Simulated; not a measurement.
# N, r2SCAN: a self-consistent calculation at fixed positions

Program: an electronic-structure code (development build), plane waves with its own PAW datasets. The system is an isolated atom, molecule or cluster in a periodic box.

## Input

Lengths are in Å, energies in eV and positions fractional. Keys for the starting density, mixing and convergence are left out.

```yaml
crystal:
  lattice:
    - [9.228615, 0.0, 0.0]
    - [0.0, 10.892131, 0.0]
    - [0.0, 0.0, 10.076868]
  atoms:
    - { symbol: "N", position: [0.905121, 0.408522, 0.139982] }
kpoints:
  mp_grid: { grid: [1, 1, 1], shift: [0.0, 0.0, 0.0] }
magnetization:
  spin_polarized: false
scf:
  occupations: { method: fermi_dirac }
  lower_state_search: "off"
hamiltonian:
  pseudopotentials: { kind: paw }
  xc: r2scan
basis:
  ecutwfc: 500
```

## Result

- Free energy: -376.1283 eV per cell, -376.1283 eV per atom (its zero depends on the PAW datasets)
- Energy extrapolated to zero smearing: -375.9204 eV per cell
- Valence electrons: 5
- k-points at the start of the run: 1
- Spin: not polarised

Electrons near each atom are the smooth valence density's integral over a sphere (radii in Å: N 1.02). The spheres may overlap, only waves up to 11 Å⁻¹ are summed, and the values aren't ionic charges.

| Atom | Electrons |
|---|---|
| N 1 | 3.99 |

Long-wave Fourier components of the smooth valence density, as its integral over the cell times exp(-iG·r), in electrons:

| h k l | d, Å | Re | Im |
|---|---|---|---|
| 0 1 0 | 10.892 | -4.03 | -2.61 |
| 0 0 1 | 10.077 | 3.04 | -3.68 |
| 1 0 0 | 9.229 | 3.92 | 2.66 |
| 0 1 1 | 7.397 | -4.38 | 1.38 |
| 0 1 -1 | 7.397 | -0.53 | -4.56 |
| 1 1 0 | 7.041 | -1.77 | -4.19 |
| 1 -1 0 | 7.041 | -4.55 | -0.10 |
| 1 0 1 | 6.806 | 4.34 | -1.27 |
| 1 0 -1 | 6.806 | 0.43 | 4.51 |
| 1 1 1 | 5.772 | -4.17 | -1.25 |
| 1 1 -1 | 5.772 | 2.01 | -3.87 |
| 1 -1 1 | 5.772 | -2.85 | 3.30 |
| 1 -1 -1 | 5.772 | -2.71 | -3.42 |
| 0 2 0 | 5.446 | 1.75 | 3.91 |

This state isn't known to be the ground state.
